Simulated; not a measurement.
# K2AlF5, r2SCAN: a self-consistent calculation at fixed positions

Program: an electronic-structure code (development build), plane waves with its own PAW datasets. The cell is strained, with displaced atoms. It was generated, and needn't be a real material.

## Input

Lengths are in Å, energies in eV and positions fractional. Keys for the starting density, mixing and convergence are left out.

```yaml
crystal:
  lattice:
    - [5.992621, 0.050461, -0.000648]
    - [0.050461, 6.094223, 0.015268]
    - [-0.000402, 0.009468, 3.806191]
  atoms:
    - { symbol: K, position: [0.021173, 0.505344, 0.507729] }
    - { symbol: K, position: [0.484834, 0.002724, 0.504372] }
    - { symbol: Al, position: [0.029272, 0.001663, 0.995569] }
    - { symbol: F, position: [0.984086, 0.003559, 0.471804] }
    - { symbol: F, position: [0.229436, 0.229671, 0.989187] }
    - { symbol: F, position: [0.796811, 0.208196, 0.016976] }
    - { symbol: F, position: [0.785288, 0.799653, 0.964667] }
    - { symbol: F, position: [0.225584, 0.797298, 0.994067] }
kpoints:
  mp_grid: { grid: [3, 3, 5], shift: [0.0, 0.5, 0.0] }
magnetization:
  spin_polarized: false
scf:
  occupations: { method: cold, width: 0.098 }
  lower_state_search: "off"
hamiltonian:
  pseudopotentials: { kind: paw }
  xc: r2scan
basis:
  ecutwfc: 500
```

## Result

- Free energy: -7687.0879 eV per cell, -960.8860 eV per atom (its zero depends on the PAW datasets)
- Energy extrapolated to zero smearing: -7687.0879 eV per cell
- Valence electrons: 56
- k-points at the start of the run: 23
- Spin: not polarised

Electrons near each atom are the smooth valence density's integral over a sphere (radii in Å: K 1.40, Al 1.40, F 0.96). The spheres may overlap, only waves up to 11 Å⁻¹ are summed, and the values aren't ionic charges.

| Atom | Electrons |
|---|---|
| K 1 | 7.80 |
| K 2 | 7.82 |
| Al 3 | 4.14 |
| F 4 | 6.81 |
| F 5 | 6.76 |
| F 6 | 6.76 |
| F 7 | 6.75 |
| F 8 | 6.81 |

Long-wave Fourier components of the smooth valence density, as the integral over the cell of the density times exp(-iG·r), in electrons:

| h k l | d, Å | Re | Im |
|---|---|---|---|
| 0 1 0 | 6.093 | 15.1 | -0.41 |
| 1 0 0 | 5.992 | 13.6 | -1.50 |
| 1 1 0 | 4.309 | -4.55 | 1.37 |
| 1 -1 0 | 4.237 | -3.97 | 1.68 |
| 0 0 1 | 3.806 | 7.25 | 0.74 |
| 0 1 1 | 3.235 | -1.21 | -1.15 |
| 0 1 -1 | 3.221 | 2.09 | 0.43 |
| 1 0 -1 | 3.213 | -0.71 | 0.92 |
| 1 0 1 | 3.212 | -0.52 | -0.51 |
| 0 2 0 | 3.047 | -3.32 | 1.43 |
| 2 0 0 | 2.996 | -4.76 | 2.95 |
| 1 1 1 | 2.857 | 5.11 | -3.61 |
| 1 1 -1 | 2.848 | 6.01 | 2.54 |
| 1 -1 -1 | 2.837 | 5.42 | -0.21 |

This state isn't known to be the ground state.
